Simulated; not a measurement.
# S6Tl4Sn2, a composed functional: a self-consistent calculation at fixed positions

Program: an electronic-structure code (development build), plane waves with its own PAW datasets. The cell matches entry 1540278 of the Crystallography Open Database, at 0.989 times its volume per atom.

## Input

Lengths are in Å, energies in eV and positions fractional. Keys for the starting density, mixing and convergence are left out.

```yaml
crystal:
  lattice:
    - [0.0, 3.821735, 0.0]
    - [11.481641, -1.910867, 0.0]
    - [0.518367, 0.0, -7.339295]
  atoms:
    - { symbol: S, position: [0.087, 0.174, 0.9884] }
    - { symbol: S, position: [0.913, 0.826, 0.0116] }
    - { symbol: Tl, position: [0.5059, 0.0118, 0.7475] }
    - { symbol: Tl, position: [0.4941, 0.9882, 0.2525] }
    - { symbol: Tl, position: [0.3364, 0.6728, 0.7875] }
    - { symbol: Tl, position: [0.6636, 0.3272, 0.2125] }
    - { symbol: Sn, position: [0.1491, 0.2982, 0.7188] }
    - { symbol: Sn, position: [0.8509, 0.7018, 0.2812] }
    - { symbol: S, position: [0.0894, 0.1788, 0.472] }
    - { symbol: S, position: [0.9106, 0.8212, 0.528] }
    - { symbol: S, position: [0.7141, 0.4282, 0.712] }
    - { symbol: S, position: [0.2859, 0.5718, 0.288] }
kpoints:
  mp_grid: { grid: [5, 2, 3], shift: [0.0, 0.5, 0.0] }
magnetization:
  spin_polarized: false
scf:
  occupations: { method: fermi_dirac }
  lower_state_search: "off"
hamiltonian:
  pseudopotentials: { kind: paw }
  xc: { exchange: r2scan, correlation: pbe }
basis:
  ecutwfc: 500
```

## Result

- Free energy: -63345.1608 eV per cell, -5278.7634 eV per atom (its zero depends on the PAW datasets)
- Energy extrapolated to zero smearing: -63345.1608 eV per cell
- Valence electrons: 116
- k-points at the start of the run: 15
- Spin: not polarised

Electrons near each atom are the smooth valence density's integral over a sphere (radii in Å: S 1.32, Tl 1.40, Sn 1.40). The spheres may overlap, only waves up to 11 Å⁻¹ are summed, and the values aren't ionic charges.

| Atom | Electrons |
|---|---|
| S 1 | 5.35 |
| S 2 | 5.35 |
| Tl 3 | 11.14 |
| Tl 4 | 11.14 |
| Tl 5 | 11.15 |
| Tl 6 | 11.15 |
| Sn 7 | 12.38 |
| Sn 8 | 12.38 |
| S 9 | 5.35 |
| S 10 | 5.35 |
| S 11 | 5.38 |
| S 12 | 5.38 |

Long-wave Fourier components of the smooth valence density, as its integral over the cell times exp(-iG·r), in electrons:

| h k l | d, Å | Re | Im |
|---|---|---|---|
| 0 1 0 | 11.453 | 5.10 | 0.00 |
| 0 0 1 | 7.339 | -2.20 | 0.00 |
| 0 1 1 | 6.387 | 9.52 | 0.00 |
| 0 1 -1 | 5.991 | -7.16 | 0.00 |
| 0 2 0 | 5.727 | -15.9 | 0.00 |
| 0 2 1 | 4.678 | -1.00 | 0.00 |
| 0 2 -1 | 4.368 | 0.22 | 0.00 |
| 0 3 0 | 3.818 | 32.6 | 0.00 |
| 1 0 0 | 3.770 | -3.76 | 0.00 |
| 1 -1 0 | 3.770 | -3.76 | 0.00 |
| 0 0 2 | 3.670 | -40.8 | 0.00 |
| 0 1 2 | 3.568 | -4.55 | 0.00 |
| 0 3 1 | 3.489 | 1.74 | 0.00 |
| 0 1 -2 | 3.425 | 17.8 | 0.00 |

This state isn't known to be the ground state.
